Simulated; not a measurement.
# Cr2Na4Ga8, a composed functional: a self-consistent calculation at fixed positions

Program: an electronic-structure code (development build), plane waves with its own PAW datasets. The cell is a known structure type with other elements put in, at an estimated volume. It was generated, and needn't be a real material.

## Input

Lengths are in Å, energies in eV and positions fractional. Keys for the starting density, mixing and convergence are left out.

```yaml
crystal:
  lattice:
    - [3.634712, 0.0, 0.0]
    - [0.0, 10.366745, 0.0]
    - [-0.305791, 0.0, 6.142522]
  atoms:
    - { symbol: Cr, position: [0.0, 0.0, 0.0] }
    - { symbol: Cr, position: [0.0, 0.5, 0.5] }
    - { symbol: Na, position: [0.5128, 0.1826, 0.4272] }
    - { symbol: Na, position: [0.4872, 0.6826, 0.0728] }
    - { symbol: Na, position: [0.4872, 0.8174, 0.5728] }
    - { symbol: Na, position: [0.5128, 0.3174, 0.9272] }
    - { symbol: Ga, position: [0.5627, 0.4507, 0.2619] }
    - { symbol: Ga, position: [0.4373, 0.9507, 0.2381] }
    - { symbol: Ga, position: [0.4373, 0.5493, 0.7381] }
    - { symbol: Ga, position: [0.5627, 0.0493, 0.7619] }
    - { symbol: Ga, position: [0.0061, 0.1922, 0.1367] }
    - { symbol: Ga, position: [0.9939, 0.6922, 0.3633] }
    - { symbol: Ga, position: [0.9939, 0.8078, 0.8633] }
    - { symbol: Ga, position: [0.0061, 0.3078, 0.6367] }
kpoints:
  mp_grid: { grid: [5, 2, 3], shift: [0.0, 0.5, 0.0] }
magnetization:
  spin_polarized: false
scf:
  occupations: { method: cold, width: 0.0254 }
  lower_state_search: "off"
hamiltonian:
  pseudopotentials: { kind: paw }
  xc: { exchange: b88, correlation: pbe }
basis:
  ecutwfc: 420
```

## Result

- Free energy: -43049.8810 eV per cell, -3074.9915 eV per atom (its zero depends on the PAW datasets)
- Energy extrapolated to zero smearing: -43049.8805 eV per cell
- Valence electrons: 168
- k-points at the start of the run: 8
- Spin: not polarised

Electrons near each atom are the smooth valence density's integral over a sphere (radii in Å: Cr 1.40, Na 1.40, Ga 1.40). The spheres may overlap, only waves up to 11 Å⁻¹ are summed, and the values aren't ionic charges.

| Atom | Electrons |
|---|---|
| Cr 1 | 14.21 |
| Cr 2 | 14.21 |
| Na 3 | 8.81 |
| Na 4 | 8.81 |
| Na 5 | 8.81 |
| Na 6 | 8.81 |
| Ga 7 | 12.21 |
| Ga 8 | 12.21 |
| Ga 9 | 12.21 |
| Ga 10 | 12.21 |
| Ga 11 | 12.22 |
| Ga 12 | 12.22 |
| Ga 13 | 12.22 |
| Ga 14 | 12.22 |

Long-wave Fourier components of the smooth valence density, as its integral over the cell times exp(-iG·r), in electrons:

| h k l | d, Å | Re | Im |
|---|---|---|---|
| 0 1 1 | 5.285 | 26.4 | 0.00 |
| 0 1 -1 | 5.285 | 26.4 | 0.00 |
| 0 2 0 | 5.183 | 6.51 | 0.00 |
| 0 2 1 | 3.961 | -6.50 | 0.00 |
| 0 2 -1 | 3.961 | 6.50 | 0.00 |
| 1 0 0 | 3.630 | -4.07 | 0.00 |
| 1 1 0 | 3.426 | 5.20 | 0.00 |
| 1 -1 0 | 3.426 | -5.20 | 0.00 |
| 0 0 2 | 3.071 | -6.24 | 0.00 |
| 1 1 -1 | 3.054 | 48.5 | 0.00 |
| 1 -1 -1 | 3.054 | 48.5 | 0.00 |
| 0 3 1 | 3.012 | 22.2 | 0.00 |
| 0 3 -1 | 3.012 | 22.2 | 0.00 |
| 1 2 0 | 2.974 | -17.8 | 0.00 |

This state isn't known to be the ground state.
